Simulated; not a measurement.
# Ba2Si2Zn2, a composed functional: a self-consistent calculation at fixed positions

Program: an electronic-structure code (development build), plane waves with its own PAW datasets. The cell is strained, with displaced atoms. It was generated, and needn't be a real material.

## Input

Lengths are in Å, energies in eV and positions fractional. Keys for the starting density, mixing and convergence are left out.

```yaml
crystal:
  lattice:
    - [2.197061, 3.813088, -0.011127]
    - [-2.116673, 3.766676, -0.011745]
    - [0.001365, -0.029147, 9.513294]
  atoms:
    - { symbol: Ba, position: [0.003527, 0.021912, 0.002908] }
    - { symbol: Ba, position: [0.00791, 0.890486, 0.498057] }
    - { symbol: Si, position: [0.345805, 0.377668, 0.242931] }
    - { symbol: Si, position: [0.622743, 0.721302, 0.768675] }
    - { symbol: Zn, position: [0.333216, 0.294229, 0.75139] }
    - { symbol: Zn, position: [0.66538, 0.686678, 0.242812] }
kpoints:
  mp_grid: { grid: [5, 5, 2], shift: [0.0, 0.5, 0.0] }
magnetization:
  spin_polarized: false
scf:
  occupations: { method: fermi_dirac }
  lower_state_search: "off"
hamiltonian:
  pseudopotentials: { kind: paw }
  xc: { exchange: r2scan, correlation: pbe }
basis:
  ecutwfc: 500
```

## Result

- Free energy: -19858.1176 eV per cell, -3309.6863 eV per atom (its zero depends on the PAW datasets)
- Energy extrapolated to zero smearing: -19858.1022 eV per cell
- Valence electrons: 52
- k-points at the start of the run: 26
- Spin: not polarised

Electrons near each atom are the smooth valence density's integral over a sphere (radii in Å: Ba 1.40, Si 1.40, Zn 1.40). The spheres may overlap, only waves up to 11 Å⁻¹ are summed, and the values aren't ionic charges.

| Atom | Electrons |
|---|---|
| Ba 1 | 7.41 |
| Ba 2 | 7.41 |
| Si 3 | 3.35 |
| Si 4 | 3.42 |
| Zn 5 | 11.46 |
| Zn 6 | 11.37 |

Long-wave Fourier components of the smooth valence density, as the integral over the cell of the density times exp(-iG·r), in electrons:

| h k l | d, Å | Re | Im |
|---|---|---|---|
| 0 0 1 | 9.513 | 1.23 | -0.28 |
| 0 0 2 | 4.757 | -13.2 | -0.45 |
| 1 1 0 | 3.789 | -4.88 | 1.70 |
| 1 0 0 | 3.783 | -2.30 | -0.66 |
| 0 1 0 | 3.715 | 0.61 | 2.55 |
| 1 1 -1 | 3.528 | 11.2 | -2.03 |
| 1 0 -1 | 3.519 | -13.7 | 0.80 |
| 1 1 1 | 3.513 | -10.4 | -5.38 |
| 1 0 1 | 3.512 | 12.8 | 0.18 |
| 0 1 -1 | 3.464 | -13.7 | -4.73 |
| 0 1 1 | 3.456 | 15.1 | -1.06 |
| 0 0 3 | 3.171 | -1.91 | -0.35 |
| 1 1 -2 | 2.973 | 18.1 | 1.77 |
| 1 0 -2 | 2.965 | 15.8 | -0.16 |

This state isn't known to be the ground state.
